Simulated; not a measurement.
# SCs2, ωPBEh: a self-consistent calculation at fixed positions

Program: an electronic-structure code (development build), plane waves with its own PAW datasets. The cell is a known structure type with other elements put in, then strained and with its atoms displaced. It was generated, and needn't be a real material.

## Input

Lengths are in Å, energies in eV and positions fractional. Keys for the starting density, mixing and convergence are left out.

```yaml
crystal:
  lattice:
    - [-0.035779, 3.859885, 3.862208]
    - [3.856851, -0.034318, 3.860747]
    - [3.826568, 3.828141, -0.004035]
  atoms:
    - { symbol: S, position: [0.970219, 0.016322, 0.988176] }
    - { symbol: Cs, position: [0.271, 0.247475, 0.251952] }
    - { symbol: Cs, position: [0.741722, 0.747472, 0.744604] }
kpoints:
  mp_grid: { grid: [2, 2, 2], shift: [0, 0, 0] }
magnetization:
  spin_polarized: false
scf:
  occupations: { method: fermi_dirac }
hamiltonian:
  pseudopotentials: { kind: paw }
  xc: wpbeh
basis:
  ecutwfc: 420
```

## Result

The hybrid ran on the mesh above. Its free energy and density were then corrected to a 4×4×4 mesh, by adding the change that a PBE run showed between the two meshes.

- Free energy: -12249.3914 eV per cell, -4083.1305 eV per atom (its zero depends on the PAW datasets)
- Valence electrons: 24
- k-points at the start of the run: 8
- Spin: not polarised

Electrons near each atom are the smooth valence density's integral over a sphere (radii in Å: S 1.32, Cs 1.40). The spheres may overlap, only waves up to 11 Å⁻¹ are summed, and the values aren't ionic charges.

| Atom | Electrons |
|---|---|
| S 1 | 5.33 |
| Cs 2 | 6.72 |
| Cs 3 | 6.72 |

Long-wave Fourier components of the smooth valence density, as its integral over the cell times exp(-iG·r), in electrons:

| h k l | d, Å | Re | Im |
|---|---|---|---|
| 1 0 0 | 4.485 | 3.55 | 0.89 |
| 0 1 0 | 4.483 | 4.57 | -0.47 |
| 0 0 1 | 4.436 | 4.30 | 0.34 |
| 1 1 1 | 4.430 | 5.70 | 0.71 |
| 1 1 0 | 3.864 | -5.08 | 0.53 |
| 1 0 1 | 3.861 | -5.17 | 1.23 |
| 0 1 1 | 3.859 | -5.10 | -0.34 |
| 1 -1 0 | 2.753 | 6.99 | 0.38 |
| 1 0 -1 | 2.732 | 6.94 | 0.01 |
| 0 1 -1 | 2.732 | 6.93 | -0.37 |
| 2 1 1 | 2.730 | 6.71 | 0.50 |
| 1 2 1 | 2.728 | 6.91 | 0.14 |
| 1 1 2 | 2.706 | 6.70 | 0.49 |
| 1 -1 1 | 2.339 | 0.98 | 0.51 |

This state isn't known to be the ground state.
